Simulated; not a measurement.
# Ag4Yb4Mg4, BLYP: a self-consistent calculation at fixed positions

Program: an electronic-structure code (development build), plane waves with its own PAW datasets. The cell is a known structure type with other elements put in, at an estimated volume. It was generated, and needn't be a real material.

## Input

Lengths are in Å, energies in eV and positions fractional. Keys for the starting density, mixing and convergence are left out.

```yaml
crystal:
  lattice:
    - [7.502073, 0.0, 0.0]
    - [0.0, 4.43175, 0.0]
    - [0.0, 0.0, 8.784252]
  atoms:
    - { symbol: Ag, position: [0.2653, 0.25, 0.37258] }
    - { symbol: Ag, position: [0.2347, 0.75, 0.87258] }
    - { symbol: Ag, position: [0.7653, 0.25, 0.12742] }
    - { symbol: Ag, position: [0.7347, 0.75, 0.62742] }
    - { symbol: Yb, position: [0.03405, 0.25, 0.67447] }
    - { symbol: Yb, position: [0.46595, 0.75, 0.17447] }
    - { symbol: Yb, position: [0.53405, 0.25, 0.82553] }
    - { symbol: Yb, position: [0.96595, 0.75, 0.32553] }
    - { symbol: Mg, position: [0.1391, 0.25, 0.0618] }
    - { symbol: Mg, position: [0.3609, 0.75, 0.5618] }
    - { symbol: Mg, position: [0.6391, 0.25, 0.4382] }
    - { symbol: Mg, position: [0.8609, 0.75, 0.9382] }
kpoints:
  mp_grid: { grid: [3, 4, 2], shift: [0.5, 0.0, 0.0] }
magnetization:
  spin_polarized: false
scf:
  occupations: { method: fermi_dirac, width: 0.0217 }
  lower_state_search: "off"
hamiltonian:
  pseudopotentials: { kind: paw }
  xc: blyp
basis:
  ecutwfc: 420
```

## Result

- Free energy: -93407.5850 eV per cell, -7783.9654 eV per atom (its zero depends on the PAW datasets)
- Energy extrapolated to zero smearing: -93407.5690 eV per cell
- Valence electrons: 212
- k-points at the start of the run: 12
- Spin: not polarised

Electrons near each atom are the smooth valence density's integral over a sphere (radii in Å: Ag 1.40, Yb 1.40, Mg 1.40). The spheres may overlap, only waves up to 11 Å⁻¹ are summed, and the values aren't ionic charges.

| Atom | Electrons |
|---|---|
| Ag 1 | 18.16 |
| Ag 2 | 18.16 |
| Ag 3 | 18.16 |
| Ag 4 | 18.16 |
| Yb 5 | 22.01 |
| Yb 6 | 22.01 |
| Yb 7 | 22.01 |
| Yb 8 | 22.01 |
| Mg 9 | 8.95 |
| Mg 10 | 8.95 |
| Mg 11 | 8.95 |
| Mg 12 | 8.95 |

Long-wave Fourier components of the smooth valence density, as its integral over the cell times exp(-iG·r), in electrons:

| h k l | d, Å | Re | Im |
|---|---|---|---|
| 1 0 1 | 5.705 | -12.2 | 0.00 |
| 1 0 -1 | 5.705 | -12.2 | 0.00 |
| 0 0 2 | 4.392 | -24.0 | 0.00 |
| 0 1 1 | 3.957 | 12.1 | 0.00 |
| 0 1 -1 | 3.957 | -12.1 | 0.00 |
| 1 0 2 | 3.790 | 28.5 | 0.00 |
| 1 0 -2 | 3.790 | -28.5 | 0.00 |
| 2 0 0 | 3.751 | 4.45 | 0.00 |
| 1 1 1 | 3.500 | 24.1 | 0.00 |
| 1 1 -1 | 3.500 | 24.1 | 0.00 |
| 1 -1 1 | 3.500 | -24.1 | 0.00 |
| 1 -1 -1 | 3.500 | -24.1 | 0.00 |
| 2 0 1 | 3.450 | 22.5 | 0.00 |
| 2 0 -1 | 3.450 | -22.5 | 0.00 |

This state isn't known to be the ground state.
